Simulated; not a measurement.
# NaWO3N, PBE with spin-orbit coupling: a self-consistent calculation at fixed positions

Program: an electronic-structure code (development build), plane waves with its own PAW datasets. The cell is a crystal's, with a point defect. It was generated, and needn't be a real material.

## Input

Lengths are in Å, energies in eV and positions fractional. Keys for the starting density, mixing and convergence are left out.

```yaml
crystal:
  lattice:
    - [3.944479, 0.046612, -0.070711]
    - [0.046612, 4.115273, -0.089983]
    - [-0.070711, -0.089983, 4.068883]
  atoms:
    - { symbol: Na, position: [0.997484, 0.012652, 0.006774] }
    - { symbol: W, position: [0.495572, 0.499729, 0.502474] }
    - { symbol: O, position: [0.506717, 0.501097, 0.995385] }
    - { symbol: O, position: [0.996054, 0.492193, 0.500113] }
    - { symbol: O, position: [0.500166, 0.998605, 0.498025] }
    - { symbol: "N", position: [0.235514, 0.944997, 0.526294] }
kpoints:
  mp_grid: { grid: [5, 5, 5], shift: [0.0, 0.0, 0.0] }
magnetization:
  noncollinear: true
  spin_orbit: true
scf:
  occupations: { method: fermi_dirac, width: 0.014 }
hamiltonian:
  pseudopotentials: { kind: paw_fr }
  xc: pbe
total_charge: -1
basis:
  ecutwfc: 420
```

## Result

- Free energy: -13965.6134 eV per cell, -2327.6022 eV per atom (its zero depends on the PAW datasets)
- Energy extrapolated to zero smearing: -13965.6131 eV per cell
- Valence electrons: 47
- k-points at the start of the run: 63
- Spin: spinor wavefunctions, with every site's spin moment under 0.01 μB

Electrons near each atom are the smooth valence density's integral over a sphere (radii in Å: Na 1.40, W 1.40, O 0.95, N 1.02). The spheres may overlap, only waves up to 11 Å⁻¹ are summed, and the values aren't ionic charges.

| Atom | Electrons |
|---|---|
| Na 1 | 8.51 |
| W 2 | 13.32 |
| O 3 | 5.76 |
| O 4 | 5.85 |
| O 5 | 6.63 |
| N 6 | 6.43 |

Long-wave Fourier components of the smooth valence density, as its integral over the cell times exp(-iG·r), in electrons:

| h k l | d, Å | Re | Im |
|---|---|---|---|
| 0 1 0 | 4.112 | -3.80 | 0.64 |
| 0 0 1 | 4.064 | -11.2 | 0.61 |
| 1 0 0 | 3.942 | -6.38 | -3.73 |
| 0 1 -1 | 2.955 | 6.52 | -1.40 |
| 1 0 -1 | 2.880 | 7.94 | 3.88 |
| 1 1 0 | 2.877 | 10.9 | -3.71 |
| 0 1 1 | 2.830 | 5.84 | -1.46 |
| 1 -1 0 | 2.815 | 8.29 | -2.32 |
| 1 0 1 | 2.782 | 8.81 | 3.00 |
| 1 1 -1 | 2.412 | 9.98 | 1.74 |
| 1 -1 1 | 2.319 | 12.5 | 2.48 |
| 1 -1 -1 | 2.308 | 11.6 | 2.71 |
| 1 1 1 | 2.289 | 10.6 | 2.04 |
| 0 2 0 | 2.056 | 20.6 | 0.89 |

This state isn't known to be the ground state.
